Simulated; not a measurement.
# Au2F11Ba2Cs, PBEsol: a self-consistent calculation at fixed positions

Program: an electronic-structure code (development build), plane waves with its own PAW datasets. The cell is a known structure type with other elements put in, then strained and with its atoms displaced. It was generated, and needn't be a real material.

## Input

Lengths are in Å, energies in eV and positions fractional. Keys for the starting density, mixing and convergence are left out.

```yaml
crystal:
  lattice:
    - [-0.006825, 6.068238, 0.171326]
    - [6.141605, -0.006825, -0.04561]
    - [3.124252, 2.817116, -7.268396]
  atoms:
    - { symbol: Au, position: [0.620606, 0.631216, 0.733767] }
    - { symbol: Au, position: [0.367756, 0.387691, 0.259228] }
    - { symbol: F, position: [0.585265, 0.58831, 0.254797] }
    - { symbol: F, position: [0.587277, 0.135359, 0.275494] }
    - { symbol: F, position: [0.140162, 0.146224, 0.272432] }
    - { symbol: F, position: [0.162826, 0.592645, 0.265274] }
    - { symbol: F, position: [0.397437, 0.859034, 0.734959] }
    - { symbol: F, position: [0.430172, 0.408099, 0.741514] }
    - { symbol: F, position: [0.840168, 0.411236, 0.736837] }
    - { symbol: F, position: [0.853316, 0.839349, 0.741461] }
    - { symbol: F, position: [0.265274, 0.221118, 0.503289] }
    - { symbol: F, position: [0.741372, 0.738204, 0.507109] }
    - { symbol: F, position: [0.476987, 0.506449, 0.010652] }
    - { symbol: Ba, position: [0.766529, 0.261212, 0.495542] }
    - { symbol: Ba, position: [0.247299, 0.7324, 0.499891] }
    - { symbol: Cs, position: [0.986548, 0.02016, 0.011079] }
kpoints:
  mp_grid: { grid: [3, 3, 3], shift: [0.0, 0.5, 0.5] }
magnetization:
  spin_polarized: false
scf:
  occupations: { method: fermi_dirac, width: 0.0439 }
  lower_state_search: "off"
hamiltonian:
  pseudopotentials: { kind: paw }
  xc: pbesol
basis:
  ecutwfc: 420
```

## Result

- Free energy: -52125.1381 eV per cell, -3257.8211 eV per atom (its zero depends on the PAW datasets)
- Energy extrapolated to zero smearing: -52125.0944 eV per cell
- Valence electrons: 144
- k-points at the start of the run: 14
- Spin: not polarised

Electrons near each atom are the smooth valence density's integral over a sphere (radii in Å: Au 1.40, F 0.96, Ba 1.40, Cs 1.40). The spheres may overlap, only waves up to 11 Å⁻¹ are summed, and the values aren't ionic charges.

| Atom | Electrons |
|---|---|
| Au 1 | 19.96 |
| Au 2 | 19.86 |
| F 3 | 6.85 |
| F 4 | 6.71 |
| F 5 | 6.74 |
| F 6 | 6.88 |
| F 7 | 6.74 |
| F 8 | 6.87 |
| F 9 | 6.79 |
| F 10 | 6.73 |
| F 11 | 6.84 |
| F 12 | 7.02 |
| F 13 | 6.86 |
| Ba 14 | 7.33 |
| Ba 15 | 7.33 |
| Cs 16 | 6.69 |

Long-wave Fourier components of the smooth valence density, as its integral over the cell times exp(-iG·r), in electrons:

| h k l | d, Å | Re | Im |
|---|---|---|---|
| 0 0 1 | 7.322 | -23.0 | -0.67 |
| 1 0 0 | 5.717 | -30.3 | -1.12 |
| 0 1 1 | 5.694 | -27.6 | 0.37 |
| 0 1 0 | 5.633 | -30.1 | 1.38 |
| 1 0 1 | 5.490 | -28.4 | -1.27 |
| 1 -1 0 | 4.317 | 42.8 | 2.39 |
| 1 1 1 | 4.310 | 44.2 | 0.77 |
| 1 0 -1 | 3.913 | 27.8 | 0.23 |
| 0 1 2 | 3.849 | 29.5 | 0.08 |
| 1 -1 -1 | 3.805 | 2.14 | 3.51 |
| 0 1 -1 | 3.793 | 24.9 | -0.81 |
| 1 1 0 | 3.764 | 9.55 | -1.67 |
| 1 0 2 | 3.699 | 27.5 | 1.50 |
| 1 1 2 | 3.666 | -0.56 | -1.41 |

This state isn't known to be the ground state.
